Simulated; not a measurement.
# In6Nb2, r2SCAN: a self-consistent calculation at fixed positions

Program: an electronic-structure code (development build), plane waves with its own PAW datasets. The cell is disordered. It was generated, and needn't be a real material.

## Input

Lengths are in Å, energies in eV and positions fractional. Keys for the starting density, mixing and convergence are left out.

```yaml
crystal:
  lattice:
    - [5.897602, -1.191393, 1.148422]
    - [0.762877, 5.3177, 1.354666]
    - [0.370002, 1.186456, 5.832488]
  atoms:
    - { symbol: In, position: [0.613889, 0.982136, 0.83393] }
    - { symbol: In, position: [0.840857, 0.427443, 0.047484] }
    - { symbol: In, position: [0.004873, 0.42515, 0.449912] }
    - { symbol: In, position: [0.760132, 0.867541, 0.318447] }
    - { symbol: In, position: [0.454035, 0.420437, 0.471366] }
    - { symbol: In, position: [0.312265, 0.959982, 0.398681] }
    - { symbol: Nb, position: [0.130759, 0.982742, 0.879728] }
    - { symbol: Nb, position: [0.361203, 0.477775, 0.944084] }
kpoints:
  mp_grid: { grid: [3, 4, 4], shift: [0.0, 0.5, 0.5] }
magnetization:
  spin_polarized: false
scf:
  occupations: { method: fermi_dirac }
  lower_state_search: "off"
hamiltonian:
  pseudopotentials: { kind: paw }
  xc: r2scan
basis:
  ecutwfc: 500
```

## Result

- Free energy: -42795.6688 eV per cell, -5349.4586 eV per atom (its zero depends on the PAW datasets)
- Energy extrapolated to zero smearing: -42795.5777 eV per cell
- Valence electrons: 104
- k-points at the start of the run: 24
- Spin: not polarised

Electrons near each atom are the smooth valence density's integral over a sphere (radii in Å: In 1.40, Nb 1.40). The spheres may overlap, only waves up to 11 Å⁻¹ are summed, and the values aren't ionic charges.

| Atom | Electrons |
|---|---|
| In 1 | 11.54 |
| In 2 | 11.53 |
| In 3 | 11.60 |
| In 4 | 11.65 |
| In 5 | 11.72 |
| In 6 | 11.58 |
| Nb 7 | 11.17 |
| Nb 8 | 11.12 |

Long-wave Fourier components of the smooth valence density, as its integral over the cell times exp(-iG·r), in electrons:

| h k l | d, Å | Re | Im |
|---|---|---|---|
| 1 0 0 | 5.959 | -5.00 | -2.36 |
| 0 0 1 | 5.213 | -0.81 | -4.42 |
| 0 1 0 | 4.948 | -0.27 | -3.12 |
| 0 1 1 | 4.836 | 4.44 | 6.97 |
| 1 0 1 | 4.470 | 10.0 | 0.32 |
| 1 -1 0 | 4.034 | 0.12 | 1.74 |
| 1 1 1 | 3.966 | 4.26 | 6.38 |
| 1 1 0 | 3.614 | -6.81 | -2.13 |
| 1 -1 -1 | 3.574 | 1.78 | 0.26 |
| 1 0 -1 | 3.539 | -3.31 | 10.0 |
| 0 1 -1 | 2.981 | -1.74 | -5.16 |
| 2 0 0 | 2.979 | -2.81 | 9.24 |
| 1 -1 1 | 2.908 | -3.26 | 0.29 |
| 0 1 2 | 2.908 | -31.5 | 4.04 |

This state isn't known to be the ground state.
